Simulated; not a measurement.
# Mn2Ir2, r2SCAN: a self-consistent calculation at fixed positions

Program: an electronic-structure code (development build), plane waves with its own PAW datasets. The cell is strained, with displaced atoms. It was generated, and needn't be a real material.

## Input

Lengths are in Å, energies in eV and positions fractional. Keys for the starting density, mixing and convergence are left out.

```yaml
crystal:
  lattice:
    - [3.964263, 0.110088, -0.05014]
    - [0.110088, 3.828051, 0.049819]
    - [-0.047383, 0.04708, 3.608122]
  atoms:
    - { symbol: Mn, position: [0.986844, 0.426871, 0.495133] }
    - { symbol: Mn, position: [0.490927, 0.004438, 0.53291] }
    - { symbol: Ir, position: [0.063884, 0.034269, 0.021089] }
    - { symbol: Ir, position: [0.405882, 0.491153, 0.937573] }
kpoints:
  mp_grid: { grid: [5, 5, 5], shift: [0.0, 0.0, 0.0] }
magnetization:
  spin_polarized: false
scf:
  occupations: { method: fermi_dirac }
  lower_state_search: "off"
hamiltonian:
  pseudopotentials: { kind: paw }
  xc: r2scan
basis:
  ecutwfc: 500
```

## Result

- Free energy: -31702.2823 eV per cell, -7925.5706 eV per atom (its zero depends on the PAW datasets)
- Energy extrapolated to zero smearing: -31702.2049 eV per cell
- Valence electrons: 64
- k-points at the start of the run: 63
- Spin: not polarised

Electrons near each atom are the smooth valence density's integral over a sphere (radii in Å: Mn 1.40, Ir 1.40). The spheres may overlap, only waves up to 11 Å⁻¹ are summed, and the values aren't ionic charges.

| Atom | Electrons |
|---|---|
| Mn 1 | 15.19 |
| Mn 2 | 15.01 |
| Ir 3 | 16.55 |
| Ir 4 | 16.53 |

Long-wave Fourier components of the smooth valence density, as its integral over the cell times exp(-iG·r), in electrons:

| h k l | d, Å | Re | Im |
|---|---|---|---|
| 1 0 0 | 3.958 | 1.09 | -11.4 |
| 0 1 0 | 3.822 | 0.97 | -8.87 |
| 0 0 1 | 3.606 | -0.60 | 4.95 |
| 1 1 0 | 2.832 | -3.51 | -5.26 |
| 1 0 -1 | 2.702 | -0.46 | -2.06 |
| 1 -1 0 | 2.675 | -2.38 | 5.64 |
| 0 1 1 | 2.659 | -0.53 | 0.01 |
| 1 0 1 | 2.631 | 2.61 | -14.1 |
| 0 1 -1 | 2.588 | -0.27 | 4.38 |
| 1 1 1 | 2.228 | 23.4 | 4.25 |
| 1 1 -1 | 2.226 | 27.8 | 4.52 |
| 1 -1 -1 | 2.188 | 28.3 | -0.30 |
| 1 -1 1 | 2.111 | 24.8 | -0.62 |
| 2 0 0 | 1.979 | 20.4 | 3.17 |

This state isn't known to be the ground state.
